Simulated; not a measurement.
# CrF4, RPBE: a self-consistent calculation at fixed positions

Program: an electronic-structure code (development build), plane waves with its own PAW datasets. The system is an isolated atom, molecule or cluster in a periodic box.

## Input

Lengths are in Å, energies in eV and positions fractional. Keys for the starting density, mixing and convergence are left out.

```yaml
crystal:
  lattice:
    - [9.210232, 0.0, 0.0]
    - [0.0, 9.210232, 0.0]
    - [0.0, 0.0, 9.210232]
  atoms:
    - { symbol: Cr, position: [0.5, 0.5, 0.5] }
    - { symbol: F, position: [0.614278688, 0.614278688, 0.614278688] }
    - { symbol: F, position: [0.614278688, 0.385721312, 0.385721312] }
    - { symbol: F, position: [0.385721312, 0.614278688, 0.385721312] }
    - { symbol: F, position: [0.385721312, 0.385721312, 0.614278688] }
kpoints:
  mp_grid: { grid: [1, 1, 1], shift: [0.0, 0.0, 0.0] }
magnetization:
  spin_polarized: false
scf:
  occupations: { method: fermi_dirac, width: 0.0736 }
  lower_state_search: "off"
hamiltonian:
  pseudopotentials: { kind: paw }
  xc: rpbe
basis:
  ecutwfc: 420
```

## Result

- Free energy: -6623.8940 eV per cell, -1324.7788 eV per atom (its zero depends on the PAW datasets)
- Energy extrapolated to zero smearing: -6623.7920 eV per cell
- Valence electrons: 42
- k-points at the start of the run: 1
- Spin: not polarised

Electrons near each atom are the smooth valence density's integral over a sphere (radii in Å: Cr 1.40, F 0.96). The spheres may overlap, only waves up to 11 Å⁻¹ are summed, and the values aren't ionic charges.

| Atom | Electrons |
|---|---|
| Cr 1 | 14.24 |
| F 2 | 6.62 |
| F 3 | 6.62 |
| F 4 | 6.62 |
| F 5 | 6.62 |

Long-wave Fourier components of the smooth valence density, as its integral over the cell times exp(-iG·r), in electrons:

| h k l | d, Å | Re | Im |
|---|---|---|---|
| 0 0 1 | 9.210 | -33.6 | 0.00 |
| 0 1 0 | 9.210 | -33.6 | 0.00 |
| 1 0 0 | 9.210 | -33.6 | 0.00 |
| 0 1 1 | 6.513 | 27.3 | 0.00 |
| 0 1 -1 | 6.513 | 27.3 | 0.00 |
| 1 0 1 | 6.513 | 27.3 | 0.00 |
| 1 0 -1 | 6.513 | 27.3 | 0.00 |
| 1 1 0 | 6.513 | 27.3 | 0.00 |
| 1 -1 0 | 6.513 | 27.3 | 0.00 |
| 1 1 1 | 5.317 | -22.7 | -7.49 |
| 1 1 -1 | 5.317 | -22.7 | 7.49 |
| 1 -1 1 | 5.317 | -22.7 | 7.49 |
| 1 -1 -1 | 5.317 | -22.7 | -7.49 |
| 0 0 2 | 4.605 | 14.5 | 0.00 |

This state isn't known to be the ground state.
